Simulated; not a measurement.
# Sr4Te4, PBE: a self-consistent calculation at fixed positions

Program: an electronic-structure code (development build), plane waves with its own PAW datasets. The cell is a crystal's, with a point defect. It was generated, and needn't be a real material.

## Input

Lengths are in Å, energies in eV and positions fractional. Keys for the starting density, mixing and convergence are left out.

```yaml
crystal:
  lattice:
    - [-3.332961, 3.417967, 6.460471]
    - [3.37223, -3.324932, 6.433588]
    - [3.247794, 3.266648, 0.033076]
  atoms:
    - { symbol: Sr, position: [0.010654, 0.994937, 0.021077] }
    - { symbol: Sr, position: [0.004486, 0.49748, 0.485708] }
    - { symbol: Te, position: [0.5148, 0.996306, 0.504837] }
    - { symbol: Sr, position: [0.493074, 0.499974, 0.002933] }
    - { symbol: Te, position: [0.238318, 0.247727, 0.999605] }
    - { symbol: Te, position: [0.265559, 0.739024, 0.487413] }
    - { symbol: Sr, position: [0.747505, 0.238219, 0.487256] }
    - { symbol: Te, position: [0.752899, 0.746448, 0.988448] }
kpoints:
  mp_grid: { grid: [3, 3, 4], shift: [0.5, 0.0, 0.5] }
magnetization:
  spin_polarized: false
scf:
  occupations: { method: fermi_dirac }
  lower_state_search: "off"
hamiltonian:
  pseudopotentials: { kind: paw }
  xc: pbe
basis:
  ecutwfc: 420
```

## Result

- Free energy: -42100.7633 eV per cell, -5262.5954 eV per atom (its zero depends on the PAW datasets)
- Energy extrapolated to zero smearing: -42100.6420 eV per cell
- Valence electrons: 104
- k-points at the start of the run: 18
- Spin: not polarised

Electrons near each atom are the smooth valence density's integral over a sphere (radii in Å: Sr 1.40, Te 1.40). The spheres may overlap, only waves up to 11 Å⁻¹ are summed, and the values aren't ionic charges.

| Atom | Electrons |
|---|---|
| Sr 1 | 8.09 |
| Sr 2 | 8.07 |
| Te 3 | 14.00 |
| Sr 4 | 8.09 |
| Te 5 | 14.15 |
| Te 6 | 14.21 |
| Sr 7 | 8.16 |
| Te 8 | 14.12 |

Long-wave Fourier components of the smooth valence density, as its integral over the cell times exp(-iG·r), in electrons:

| h k l | d, Å | Re | Im |
|---|---|---|---|
| 1 0 0 | 7.674 | -6.19 | -5.86 |
| 0 1 0 | 7.632 | 5.51 | 6.55 |
| 1 1 0 | 6.446 | -12.0 | 0.18 |
| 1 -1 0 | 4.755 | 0.10 | 4.17 |
| 0 0 1 | 4.606 | 0.15 | -1.84 |
| 1 0 1 | 3.972 | 6.36 | 2.56 |
| 0 1 1 | 3.950 | -5.69 | -5.44 |
| 0 1 -1 | 3.937 | -4.99 | -5.85 |
| 1 0 -1 | 3.926 | 9.07 | 5.45 |
| 2 1 0 | 3.925 | 1.14 | -8.47 |
| 1 2 0 | 3.908 | -5.76 | 5.94 |
| 2 0 0 | 3.837 | -11.0 | -2.06 |
| 0 2 0 | 3.816 | -10.9 | -2.36 |
| 1 1 1 | 3.773 | -10.8 | -5.09 |

This state isn't known to be the ground state.
